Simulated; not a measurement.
# CdZr2, PBE: a self-consistent calculation at fixed positions

Program: an electronic-structure code (development build), plane waves with its own PAW datasets. The cell is a known structure type with other elements put in, at an estimated volume. It was generated, and needn't be a real material.

## Input

Lengths are in Å, energies in eV and positions fractional. Keys for the starting density, mixing and convergence are left out.

```yaml
crystal:
  lattice:
    - [0.0, 3.380532, 3.380532]
    - [3.380532, 0.0, 3.380532]
    - [3.380532, 3.380532, 0.0]
  atoms:
    - { symbol: Cd, position: [0.0, 0.0, 0.0] }
    - { symbol: Zr, position: [0.25, 0.25, 0.25] }
    - { symbol: Zr, position: [0.75, 0.75, 0.75] }
kpoints:
  mp_grid: { grid: [5, 5, 5], shift: [0.0, 0.0, 0.0] }
magnetization:
  spin_polarized: false
scf:
  occupations: { method: fermi_dirac }
  lower_state_search: "off"
hamiltonian:
  pseudopotentials: { kind: paw }
  xc: pbe
basis:
  ecutwfc: 420
```

## Result

- Free energy: -16620.7493 eV per cell, -5540.2498 eV per atom (its zero depends on the PAW datasets)
- Energy extrapolated to zero smearing: -16620.6760 eV per cell
- Valence electrons: 44
- k-points at the start of the run: 10
- Spin: not polarised

Electrons near each atom are the smooth valence density's integral over a sphere (radii in Å: Cd 1.40, Zr 1.40). The spheres may overlap, only waves up to 11 Å⁻¹ are summed, and the values aren't ionic charges.

| Atom | Electrons |
|---|---|
| Cd 1 | 19.12 |
| Zr 2 | 9.91 |
| Zr 3 | 9.91 |

Long-wave Fourier components of the smooth valence density, as its integral over the cell times exp(-iG·r), in electrons:

| h k l | d, Å | Re | Im |
|---|---|---|---|
| 0 0 1 | 3.904 | 15.5 | 0.00 |
| 0 1 0 | 3.904 | 15.5 | 0.00 |
| 1 0 0 | 3.904 | 15.5 | 0.00 |
| 1 1 1 | 3.904 | 15.5 | 0.00 |
| 0 1 1 | 3.381 | 1.24 | 0.00 |
| 1 0 1 | 3.381 | 1.24 | 0.00 |
| 1 1 0 | 3.381 | 1.24 | 0.00 |
| 0 1 -1 | 2.390 | 19.8 | 0.00 |
| 1 0 -1 | 2.390 | 19.8 | 0.00 |
| 1 1 2 | 2.390 | 19.8 | 0.00 |
| 1 -1 0 | 2.390 | 19.8 | 0.00 |
| 1 2 1 | 2.390 | 19.8 | 0.00 |
| 2 1 1 | 2.390 | 19.8 | 0.00 |
| 0 1 2 | 2.038 | 9.28 | 0.00 |

This state isn't known to be the ground state.
